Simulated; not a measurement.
# Ba2Mo2O8, a composed functional: a self-consistent calculation at fixed positions

Program: an electronic-structure code (development build), plane waves with its own PAW datasets. The cell is a slab in vacuum. It was generated, and needn't be a real material.

## Input

Lengths are in Å, energies in eV and positions fractional. Keys for the starting density, mixing and convergence are left out.

```yaml
crystal:
  lattice:
    - [7.352835, 0.0, 0.0]
    - [1.948052, -5.37668, 0.0]
    - [0.0, 0.0, 20.8428491]
  atoms:
    - { symbol: Ba, position: [0.050214, 0.470299, 0.59218627] }
    - { symbol: Ba, position: [0.293196, 0.360815, 0.40781373] }
    - { symbol: Mo, position: [0.884884, 0.056018, 0.46984346] }
    - { symbol: Mo, position: [0.469436, 0.772544, 0.52937252] }
    - { symbol: O, position: [0.961313, 0.249273, 0.42395506] }
    - { symbol: O, position: [0.668993, 0.773402, 0.56598272] }
    - { symbol: O, position: [0.048062, 0.749487, 0.47967218] }
    - { symbol: O, position: [0.516275, 0.623604, 0.45664034] }
    - { symbol: O, position: [0.377316, 0.585503, 0.57744523] }
    - { symbol: O, position: [0.674167, 0.039528, 0.43137214] }
    - { symbol: O, position: [0.303048, 0.076448, 0.5215131] }
    - { symbol: O, position: [0.836724, 0.195988, 0.54335898] }
kpoints:
  mp_grid: { grid: [3, 4, 1], shift: [0.0, 0.0, 0.0] }
magnetization:
  spin_polarized: false
scf:
  occupations: { method: fermi_dirac }
  lower_state_search: "off"
hamiltonian:
  pseudopotentials: { kind: paw }
  xc: { exchange: r2scan, correlation: pbe }
efield:
  axis: 3
  dipole_correction: true
  amplitude: -0.093
basis:
  ecutwfc: 500
```

## Result

- Free energy: -26418.5897 eV per cell, -2201.5491 eV per atom (its zero depends on the PAW datasets)
- Energy extrapolated to zero smearing: -26418.5897 eV per cell
- Valence electrons: 96
- k-points at the start of the run: 7
- Spin: not polarised

Electrons near each atom are the smooth valence density's integral over a sphere (radii in Å: Ba 1.40, Mo 1.40, O 0.95). The spheres may overlap, only waves up to 11 Å⁻¹ are summed, and the values aren't ionic charges.

| Atom | Electrons |
|---|---|
| Ba 1 | 7.29 |
| Ba 2 | 7.29 |
| Mo 3 | 14.82 |
| Mo 4 | 15.02 |
| O 5 | 5.85 |
| O 6 | 5.91 |
| O 7 | 5.80 |
| O 8 | 5.82 |
| O 9 | 5.78 |
| O 10 | 5.75 |
| O 11 | 5.81 |
| O 12 | 5.83 |

Long-wave Fourier components of the smooth valence density, as its integral over the cell times exp(-iG·r), in electrons:

| h k l | d, Å | Re | Im |
|---|---|---|---|
| 0 0 1 | 20.843 | -88.4 | -0.04 |
| 0 0 2 | 10.421 | 68.2 | 0.08 |
| 0 0 3 | 6.948 | -41.7 | -0.08 |
| 1 0 0 | 6.913 | -0.94 | 2.15 |
| 1 0 1 | 6.562 | 2.68 | -5.03 |
| 1 0 -1 | 6.562 | -0.09 | -0.63 |
| 1 0 2 | 5.761 | -4.99 | 9.21 |
| 1 0 -2 | 5.761 | 0.88 | -0.66 |
| 0 1 0 | 5.377 | 5.38 | 3.89 |
| 0 0 4 | 5.211 | 16.4 | 0.04 |
| 0 1 1 | 5.206 | -14.9 | -9.60 |
| 0 1 -1 | 5.206 | 1.02 | 0.08 |
| 1 1 0 | 5.186 | 7.64 | -5.35 |
| 1 1 1 | 5.032 | -3.18 | 2.84 |

This state isn't known to be the ground state.
